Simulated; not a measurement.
# Pr2Pd2K2O6, PBE: a self-consistent calculation at fixed positions

Program: an electronic-structure code (development build), plane waves with its own PAW datasets. The cell is strained, with displaced atoms. It was generated, and needn't be a real material.

## Input

Lengths are in Å, energies in eV and positions fractional. Keys for the starting density, mixing and convergence are left out.

```yaml
crystal:
  lattice:
    - [0.029044, 3.977859, 0.076201]
    - [6.77194, -1.940266, 0.081445]
    - [1.848179, -0.123101, -6.861215]
  atoms:
    - { symbol: Pr, position: [0.683958, 0.310226, 0.876434] }
    - { symbol: Pr, position: [0.328405, 0.693621, 0.05251] }
    - { symbol: Pd, position: [0.01142, 0.99983, 0.214355] }
    - { symbol: Pd, position: [0.989704, 0.997783, 0.763132] }
    - { symbol: K, position: [0.397789, 0.725315, 0.559675] }
    - { symbol: K, position: [0.622325, 0.298442, 0.432536] }
    - { symbol: O, position: [0.863377, 0.662842, 0.894748] }
    - { symbol: O, position: [0.12142, 0.339599, 0.139842] }
    - { symbol: O, position: [0.47905, 0.984552, 0.791321] }
    - { symbol: O, position: [0.539143, 0.036552, 0.188346] }
    - { symbol: O, position: [0.209933, 0.310309, 0.718195] }
    - { symbol: O, position: [0.875666, 0.715877, 0.276213] }
kpoints:
  mp_grid: { grid: [5, 3, 3], shift: [0.0, 0.5, 0.0] }
magnetization:
  spin_polarized: false
scf:
  occupations: { method: fermi_dirac }
  lower_state_search: "off"
hamiltonian:
  pseudopotentials: { kind: paw }
  xc: pbe
basis:
  ecutwfc: 420
```

## Result

- Free energy: -34301.1557 eV per cell, -2858.4296 eV per atom (its zero depends on the PAW datasets)
- Energy extrapolated to zero smearing: -34300.7340 eV per cell
- Valence electrons: 116
- k-points at the start of the run: 23
- Spin: not polarised

Electrons near each atom are the smooth valence density's integral over a sphere (radii in Å: Pr 1.40, Pd 1.40, K 1.40, O 0.95). The spheres may overlap, only waves up to 11 Å⁻¹ are summed, and the values aren't ionic charges.

| Atom | Electrons |
|---|---|
| Pr 1 | 10.53 |
| Pr 2 | 10.55 |
| Pd 3 | 17.73 |
| Pd 4 | 17.59 |
| K 5 | 7.90 |
| K 6 | 7.90 |
| O 7 | 5.68 |
| O 8 | 5.57 |
| O 9 | 5.73 |
| O 10 | 5.65 |
| O 11 | 5.68 |
| O 12 | 5.66 |

Long-wave Fourier components of the smooth valence density, as its integral over the cell times exp(-iG·r), in electrons:

| h k l | d, Å | Re | Im |
|---|---|---|---|
| 0 0 1 | 6.889 | 18.2 | 3.25 |
| 0 1 0 | 6.583 | 23.4 | 0.12 |
| 0 1 1 | 5.471 | 7.63 | 1.82 |
| 0 1 -1 | 4.268 | -2.86 | 2.41 |
| 1 0 0 | 3.831 | 13.3 | 0.29 |
| 1 -1 0 | 3.781 | 10.6 | -1.32 |
| 1 -1 -1 | 3.474 | -0.80 | 0.81 |
| 0 0 2 | 3.444 | -27.1 | -1.75 |
| 0 1 2 | 3.412 | -27.0 | 1.46 |
| 1 0 1 | 3.397 | 7.72 | -4.12 |
| 1 0 -1 | 3.301 | 7.69 | 3.42 |
| 0 2 1 | 3.299 | 1.15 | -3.27 |
| 0 2 0 | 3.291 | 2.59 | 2.30 |
| 1 -1 1 | 3.175 | -1.97 | 0.47 |

This state isn't known to be the ground state.
